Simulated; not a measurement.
# Sb4Cu2Pr2, PBE: a self-consistent calculation at fixed positions

Program: an electronic-structure code (development build), plane waves with its own PAW datasets. The cell is strained, with displaced atoms. It was generated, and needn't be a real material.

## Input

Lengths are in Å, energies in eV and positions fractional. Keys for the starting density, mixing and convergence are left out.

```yaml
crystal:
  lattice:
    - [4.392314, 0.040419, -0.003464]
    - [0.040419, 4.341367, -0.079273]
    - [-0.008177, -0.187135, 10.244301]
  atoms:
    - { symbol: Sb, position: [0.216382, 0.232254, 0.658429] }
    - { symbol: Sb, position: [0.732703, 0.790532, 0.324829] }
    - { symbol: Cu, position: [0.730902, 0.232808, 0.998484] }
    - { symbol: Cu, position: [0.241178, 0.749812, 0.991195] }
    - { symbol: Pr, position: [0.269197, 0.249959, 0.267486] }
    - { symbol: Pr, position: [0.744462, 0.689357, 0.719241] }
    - { symbol: Sb, position: [0.68704, 0.202472, 0.493441] }
    - { symbol: Sb, position: [0.199812, 0.680157, 0.502936] }
kpoints:
  mp_grid: { grid: [4, 4, 2], shift: [0.0, 0.0, 0.5] }
magnetization:
  spin_polarized: false
scf:
  occupations: { method: fermi_dirac }
  lower_state_search: "off"
hamiltonian:
  pseudopotentials: { kind: paw }
  xc: pbe
basis:
  ecutwfc: 420
```

## Result

- Free energy: -53050.6820 eV per cell, -6631.3352 eV per atom (its zero depends on the PAW datasets)
- Energy extrapolated to zero smearing: -53050.2578 eV per cell
- Valence electrons: 124
- k-points at the start of the run: 16
- Spin: not polarised

Electrons near each atom are the smooth valence density's integral over a sphere (radii in Å: Sb 1.40, Cu 1.40, Pr 1.40). The spheres may overlap, only waves up to 11 Å⁻¹ are summed, and the values aren't ionic charges.

| Atom | Electrons |
|---|---|
| Sb 1 | 13.49 |
| Sb 2 | 13.47 |
| Cu 3 | 18.02 |
| Cu 4 | 18.02 |
| Pr 5 | 10.56 |
| Pr 6 | 10.58 |
| Sb 7 | 13.61 |
| Sb 8 | 13.56 |

Long-wave Fourier components of the smooth valence density, as its integral over the cell times exp(-iG·r), in electrons:

| h k l | d, Å | Re | Im |
|---|---|---|---|
| 0 0 1 | 10.239 | -9.08 | -0.02 |
| 0 0 2 | 5.120 | 28.6 | 0.00 |
| 1 0 0 | 4.392 | -2.11 | -0.17 |
| 0 1 0 | 4.339 | 1.26 | -1.37 |
| 0 1 -1 | 4.048 | -0.32 | 5.75 |
| 1 0 -1 | 4.038 | -5.31 | -3.51 |
| 1 0 1 | 4.035 | 3.79 | 4.45 |
| 0 1 1 | 3.943 | 4.20 | -3.30 |
| 0 0 3 | 3.413 | 36.5 | 6.19 |
| 0 1 -2 | 3.371 | 13.4 | -3.62 |
| 1 0 -2 | 3.335 | 10.9 | 1.41 |
| 1 0 2 | 3.332 | -12.9 | -5.01 |
| 0 1 2 | 3.252 | -11.9 | 1.01 |
| 1 1 0 | 3.115 | 13.9 | 13.2 |

This state isn't known to be the ground state.
